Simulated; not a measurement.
# Pb2Ag4, PBE: a self-consistent calculation at fixed positions

Program: an electronic-structure code (development build), plane waves with its own PAW datasets. The cell is a known structure type with other elements put in, then strained and with its atoms displaced. It was generated, and needn't be a real material.

## Input

Lengths are in Å, energies in eV and positions fractional. Keys for the starting density, mixing and convergence are left out.

```yaml
crystal:
  lattice:
    - [-0.001056, 3.871586, 3.870713]
    - [3.871743, -0.001295, 3.870951]
    - [3.870754, 3.870835, -0.000306]
  atoms:
    - { symbol: Pb, position: [0.977187, 0.042226, 0.017885] }
    - { symbol: Pb, position: [0.278708, 0.192695, 0.243652] }
    - { symbol: Ag, position: [0.592202, 0.627918, 0.690944] }
    - { symbol: Ag, position: [0.166855, 0.656902, 0.538232] }
    - { symbol: Ag, position: [0.603188, 0.720364, 0.118274] }
    - { symbol: Ag, position: [0.612823, 0.157801, 0.580834] }
kpoints:
  mp_grid: { grid: [4, 4, 4], shift: [0.0, 0.0, 0.0] }
magnetization:
  spin_polarized: false
scf:
  occupations: { method: fermi_dirac }
  lower_state_search: "off"
hamiltonian:
  pseudopotentials: { kind: paw }
  xc: pbe
basis:
  ecutwfc: 420
```

## Result

- Free energy: -54172.4301 eV per cell, -9028.7384 eV per atom (its zero depends on the PAW datasets)
- Energy extrapolated to zero smearing: -54172.3950 eV per cell
- Valence electrons: 104
- k-points at the start of the run: 36
- Spin: not polarised

Electrons near each atom are the smooth valence density's integral over a sphere (radii in Å: Pb 1.40, Ag 1.40). The spheres may overlap, only waves up to 11 Å⁻¹ are summed, and the values aren't ionic charges.

| Atom | Electrons |
|---|---|
| Pb 1 | 12.09 |
| Pb 2 | 12.19 |
| Ag 3 | 18.18 |
| Ag 4 | 18.34 |
| Ag 5 | 18.42 |
| Ag 6 | 18.23 |

Long-wave Fourier components of the smooth valence density, as its integral over the cell times exp(-iG·r), in electrons:

| h k l | d, Å | Re | Im |
|---|---|---|---|
| 0 1 0 | 4.471 | -0.34 | 14.3 |
| 1 0 0 | 4.471 | -21.3 | 5.99 |
| 0 0 1 | 4.470 | -12.4 | 3.93 |
| 1 1 1 | 4.469 | -13.0 | -14.1 |
| 1 0 1 | 3.872 | -4.58 | 1.99 |
| 0 1 1 | 3.872 | 5.61 | -7.10 |
| 1 1 0 | 3.871 | 4.75 | -2.67 |
| 1 -1 0 | 2.739 | 9.11 | 7.23 |
| 0 1 -1 | 2.738 | 12.7 | 10.1 |
| 1 0 -1 | 2.737 | 14.4 | 12.1 |
| 1 2 1 | 2.737 | 6.23 | -7.45 |
| 2 1 1 | 2.737 | 12.9 | 1.40 |
| 1 1 2 | 2.737 | 12.7 | 22.6 |
| 1 -1 1 | 2.335 | 26.5 | -0.15 |

This state isn't known to be the ground state.
